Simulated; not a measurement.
# KNi2In9, a composed functional: a self-consistent calculation at fixed positions

Program: an electronic-structure code (development build), plane waves with its own PAW datasets. The cell is strained, with displaced atoms. It was generated, and needn't be a real material.

## Input

Lengths are in Å, energies in eV and positions fractional. Keys for the starting density, mixing and convergence are left out.

```yaml
crystal:
  lattice:
    - [4.376364, 7.541551, -0.000902]
    - [-4.506217, 7.616522, 0.002296]
    - [-0.001541, 0.000388, 4.22248]
  atoms:
    - { symbol: K, position: [0.963588, 0.997891, 0.986634] }
    - { symbol: Ni, position: [0.377303, 0.289365, 0.00991] }
    - { symbol: Ni, position: [0.624163, 0.665307, 0.964667] }
    - { symbol: In, position: [0.211063, 0.211918, 0.504782] }
    - { symbol: In, position: [0.79461, 0.411263, 0.542864] }
    - { symbol: In, position: [0.55154, 0.241595, 0.470143] }
    - { symbol: In, position: [0.837011, 0.763818, 0.454903] }
    - { symbol: In, position: [0.217659, 0.592354, 0.491519] }
    - { symbol: In, position: [0.452682, 0.78763, 0.443009] }
    - { symbol: In, position: [0.011589, 0.51428, 0.993107] }
    - { symbol: In, position: [0.485212, 0.489738, 0.932884] }
    - { symbol: In, position: [0.500198, 0.961636, 0.030278] }
kpoints:
  mp_grid: { grid: [3, 3, 4], shift: [0.5, 0.0, 0.0] }
magnetization:
  spin_polarized: false
scf:
  occupations: { method: cold, width: 0.0137 }
  lower_state_search: "off"
hamiltonian:
  pseudopotentials: { kind: paw }
  xc:
    exchange: { pbe: { weight: 1.0, kappa: 1.125, mu: 0.2262 } }
    correlation: pbesol
basis:
  ecutwfc: 420
```

## Result

- Free energy: -63803.3782 eV per cell, -5316.9482 eV per atom (its zero depends on the PAW datasets)
- Energy extrapolated to zero smearing: -63803.3780 eV per cell
- Valence electrons: 162
- k-points at the start of the run: 19
- Spin: not polarised

Electrons near each atom are the smooth valence density's integral over a sphere (radii in Å: K 1.40, Ni 1.38, In 1.40). The spheres may overlap, only waves up to 11 Å⁻¹ are summed, and the values aren't ionic charges.

| Atom | Electrons |
|---|---|
| K 1 | 7.83 |
| Ni 2 | 17.87 |
| Ni 3 | 17.97 |
| In 4 | 11.44 |
| In 5 | 11.47 |
| In 6 | 11.64 |
| In 7 | 11.52 |
| In 8 | 11.56 |
| In 9 | 11.71 |
| In 10 | 11.52 |
| In 11 | 11.76 |
| In 12 | 11.75 |

Long-wave Fourier components of the smooth valence density, as its integral over the cell times exp(-iG·r), in electrons:

| h k l | d, Å | Re | Im |
|---|---|---|---|
| 0 1 0 | 7.720 | -29.7 | 1.55 |
| 1 0 0 | 7.607 | -36.3 | -1.27 |
| 1 1 0 | 7.578 | -25.0 | 1.79 |
| 1 -1 0 | 4.441 | 21.2 | -4.95 |
| 1 2 0 | 4.424 | 18.7 | -1.68 |
| 2 1 0 | 4.360 | 19.7 | 11.9 |
| 0 0 1 | 4.223 | 8.68 | -0.01 |
| 0 2 0 | 3.860 | -15.3 | -1.75 |
| 2 0 0 | 3.803 | 19.5 | 7.62 |
| 2 2 0 | 3.789 | -13.6 | 4.77 |
| 0 1 1 | 3.706 | -1.81 | -8.19 |
| 0 1 -1 | 3.704 | -6.72 | 10.1 |
| 1 0 -1 | 3.693 | -14.4 | 0.13 |
| 1 0 1 | 3.691 | -21.3 | 2.36 |

This state isn't known to be the ground state.
